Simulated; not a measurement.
# Ru4Y2, r2SCAN: a self-consistent calculation at fixed positions

Program: an electronic-structure code (development build), plane waves with its own PAW datasets. The cell is a known structure type with other elements put in, then strained and with its atoms displaced. It was generated, and needn't be a real material.

## Input

Lengths are in Å, energies in eV and positions fractional. Keys for the starting density, mixing and convergence are left out.

```yaml
crystal:
  lattice:
    - [0.044026, 3.742061, 3.804372]
    - [3.841282, 0.023767, 3.82463]
    - [3.756146, 3.677183, 0.108903]
  atoms:
    - { symbol: Ru, position: [0.642138, 0.610598, 0.602182] }
    - { symbol: Ru, position: [0.128895, 0.613146, 0.615458] }
    - { symbol: Ru, position: [0.646181, 0.628196, 0.109191] }
    - { symbol: Ru, position: [0.631364, 0.123119, 0.615085] }
    - { symbol: "Y", position: [0.007782, 0.997431, 0.995071] }
    - { symbol: "Y", position: [0.274769, 0.244502, 0.240504] }
kpoints:
  mp_grid: { grid: [4, 4, 4], shift: [0.5, 0.0, 0.5] }
magnetization:
  spin_polarized: false
scf:
  occupations: { method: fermi_dirac }
  lower_state_search: "off"
hamiltonian:
  pseudopotentials: { kind: paw }
  xc: r2scan
basis:
  ecutwfc: 500
```

## Result

- Free energy: -31284.0498 eV per cell, -5214.0083 eV per atom (its zero depends on the PAW datasets)
- Energy extrapolated to zero smearing: -31283.9450 eV per cell
- Valence electrons: 86
- k-points at the start of the run: 32
- Spin: not polarised

Electrons near each atom are the smooth valence density's integral over a sphere (radii in Å: Ru 1.40, Y 1.40). The spheres may overlap, only waves up to 11 Å⁻¹ are summed, and the values aren't ionic charges.

| Atom | Electrons |
|---|---|
| Ru 1 | 15.32 |
| Ru 2 | 15.32 |
| Ru 3 | 15.35 |
| Ru 4 | 15.32 |
| Y 5 | 9.00 |
| Y 6 | 9.00 |

Long-wave Fourier components of the smooth valence density, as its integral over the cell times exp(-iG·r), in electrons:

| h k l | d, Å | Re | Im |
|---|---|---|---|
| 1 1 1 | 4.390 | -10.1 | -9.94 |
| 0 1 0 | 4.353 | -11.0 | 9.08 |
| 1 0 0 | 4.324 | -8.95 | 12.0 |
| 0 0 1 | 4.224 | -11.0 | 8.82 |
| 0 1 1 | 3.775 | 2.48 | 0.02 |
| 1 1 0 | 3.758 | -2.16 | 0.71 |
| 1 0 1 | 3.697 | 0.67 | 0.46 |
| 1 2 1 | 2.710 | 9.13 | -1.41 |
| 2 1 1 | 2.667 | 8.67 | -3.77 |
| 1 -1 0 | 2.657 | 8.59 | -2.51 |
| 1 1 2 | 2.626 | 8.86 | -0.31 |
| 1 0 -1 | 2.618 | 8.50 | -1.58 |
| 0 1 -1 | 2.604 | 8.66 | 0.94 |
| 2 2 1 | 2.298 | 15.5 | -11.4 |

This state isn't known to be the ground state.
